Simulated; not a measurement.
# K4Ag2As2, PBE: a self-consistent calculation at fixed positions

Program: an electronic-structure code (development build), plane waves with its own PAW datasets. The cell is a known structure type with other elements put in, then strained and with its atoms displaced. It was generated, and needn't be a real material.

## Input

Lengths are in Å, energies in eV and positions fractional. Keys for the starting density, mixing and convergence are left out.

```yaml
crystal:
  lattice:
    - [5.101835, 3.956366, 0.062659]
    - [5.118727, -3.977736, -0.009619]
    - [-0.031866, -0.054939, -6.032407]
  atoms:
    - { symbol: K, position: [0.691893, 0.946932, 0.748271] }
    - { symbol: K, position: [0.303776, 0.014194, 0.273983] }
    - { symbol: K, position: [0.961025, 0.687641, 0.254475] }
    - { symbol: K, position: [0.004011, 0.301603, 0.756059] }
    - { symbol: Ag, position: [0.502247, 0.500867, 0.002838] }
    - { symbol: Ag, position: [0.5024, 0.474361, 0.502123] }
    - { symbol: As, position: [0.246417, 0.740768, 0.730032] }
    - { symbol: As, position: [0.761098, 0.240198, 0.25386] }
kpoints:
  mp_grid: { grid: [3, 3, 3], shift: [0.0, 0.5, 0.5] }
magnetization:
  spin_polarized: false
scf:
  occupations: { method: fermi_dirac }
  lower_state_search: "off"
hamiltonian:
  pseudopotentials: { kind: paw }
  xc: pbe
basis:
  ecutwfc: 420
```

## Result

- Free energy: -31047.6716 eV per cell, -3880.9589 eV per atom (its zero depends on the PAW datasets)
- Energy extrapolated to zero smearing: -31047.6714 eV per cell
- Valence electrons: 104
- k-points at the start of the run: 14
- Spin: not polarised

Electrons near each atom are the smooth valence density's integral over a sphere (radii in Å: K 1.40, Ag 1.40, As 1.40). The spheres may overlap, only waves up to 11 Å⁻¹ are summed, and the values aren't ionic charges.

| Atom | Electrons |
|---|---|
| K 1 | 7.84 |
| K 2 | 7.84 |
| K 3 | 7.84 |
| K 4 | 7.84 |
| Ag 5 | 18.09 |
| Ag 6 | 18.13 |
| As 7 | 14.06 |
| As 8 | 14.08 |

Long-wave Fourier components of the smooth valence density, as the integral over the cell of the density times exp(-iG·r), in electrons:

| h k l | d, Å | Re | Im |
|---|---|---|---|
| 0 1 0 | 6.280 | -24.7 | -1.05 |
| 1 0 0 | 6.253 | -23.4 | 2.03 |
| 0 0 1 | 6.031 | -3.17 | -0.10 |
| 1 1 0 | 5.110 | 44.6 | 1.03 |
| 1 0 -1 | 4.387 | -13.9 | 2.57 |
| 0 1 1 | 4.367 | -16.3 | -0.26 |
| 0 1 -1 | 4.333 | 13.9 | 2.24 |
| 1 0 1 | 4.297 | 14.5 | 1.52 |
| 1 -1 0 | 3.966 | 1.28 | -0.77 |
| 1 1 -1 | 3.919 | -0.56 | -2.04 |
| 1 1 1 | 3.879 | -1.74 | -2.19 |
| 1 -1 -1 | 3.342 | 22.3 | 3.00 |
| 1 -1 1 | 3.287 | -18.1 | 3.51 |
| 0 2 0 | 3.140 | 6.23 | 3.29 |

This state isn't known to be the ground state.
